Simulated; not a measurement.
# Pd4Mg2Ga, a composed functional: a self-consistent calculation at fixed positions

Program: an electronic-structure code (development build), plane waves with its own PAW datasets. The cell is a crystal's, with a point defect. It was generated, and needn't be a real material.

## Input

Lengths are in Å, energies in eV and positions fractional. Keys for the starting density, mixing and convergence are left out.

```yaml
crystal:
  lattice:
    - [2.09606, 3.678729, 0.01152]
    - [-2.076068, 3.667187, -0.075244]
    - [0.168339, -0.071382, 7.982902]
  atoms:
    - { symbol: Pd, position: [0.330186, 0.341316, 0.074248] }
    - { symbol: Pd, position: [0.659799, 0.676243, 0.607368] }
    - { symbol: Pd, position: [0.357836, 0.330437, 0.422694] }
    - { symbol: Pd, position: [0.640463, 0.67439, 0.926216] }
    - { symbol: Mg, position: [0.658984, 0.674885, 0.237469] }
    - { symbol: Mg, position: [0.345843, 0.315917, 0.745223] }
    - { symbol: Ga, position: [0.023254, 0.960998, 0.50785] }
kpoints:
  mp_grid: { grid: [5, 5, 3], shift: [0.0, 0.0, 0.5] }
magnetization:
  spin_polarized: false
scf:
  occupations: { method: fermi_dirac }
  lower_state_search: "off"
hamiltonian:
  pseudopotentials: { kind: paw }
  xc: { exchange: pbe, correlation: pbe }
basis:
  ecutwfc: 420
```

## Result

- Free energy: -35524.3219 eV per cell, -5074.9031 eV per atom (its zero depends on the PAW datasets)
- Energy extrapolated to zero smearing: -35524.2635 eV per cell
- Valence electrons: 105
- k-points at the start of the run: 38
- Spin: not polarised

Electrons near each atom are the smooth valence density's integral over a sphere (radii in Å: Pd 1.40, Mg 1.40, Ga 1.40). The spheres may overlap, only waves up to 11 Å⁻¹ are summed, and the values aren't ionic charges.

| Atom | Electrons |
|---|---|
| Pd 1 | 17.29 |
| Pd 2 | 17.58 |
| Pd 3 | 17.54 |
| Pd 4 | 17.36 |
| Mg 5 | 9.11 |
| Mg 6 | 9.26 |
| Ga 7 | 12.37 |

Long-wave Fourier components of the smooth valence density, as its integral over the cell times exp(-iG·r), in electrons:

| h k l | d, Å | Re | Im |
|---|---|---|---|
| 0 0 1 | 7.977 | -9.59 | 3.24 |
| 0 0 2 | 3.988 | 22.1 | -4.91 |
| 1 1 0 | 3.672 | -21.5 | 1.33 |
| 1 0 0 | 3.635 | -29.0 | -1.86 |
| 0 1 0 | 3.616 | -22.5 | 3.14 |
| 1 1 -1 | 3.359 | -19.9 | -2.88 |
| 0 1 -1 | 3.351 | -2.16 | -0.76 |
| 1 0 1 | 3.343 | -18.0 | 0.19 |
| 1 1 1 | 3.314 | -0.58 | -5.07 |
| 1 0 -1 | 3.274 | -1.85 | 2.43 |
| 0 1 1 | 3.239 | -19.1 | 0.59 |
| 0 1 -2 | 2.741 | 0.64 | -1.48 |
| 1 1 -2 | 2.726 | 8.50 | 1.51 |
| 1 0 2 | 2.725 | 5.65 | -5.85 |

This state isn't known to be the ground state.
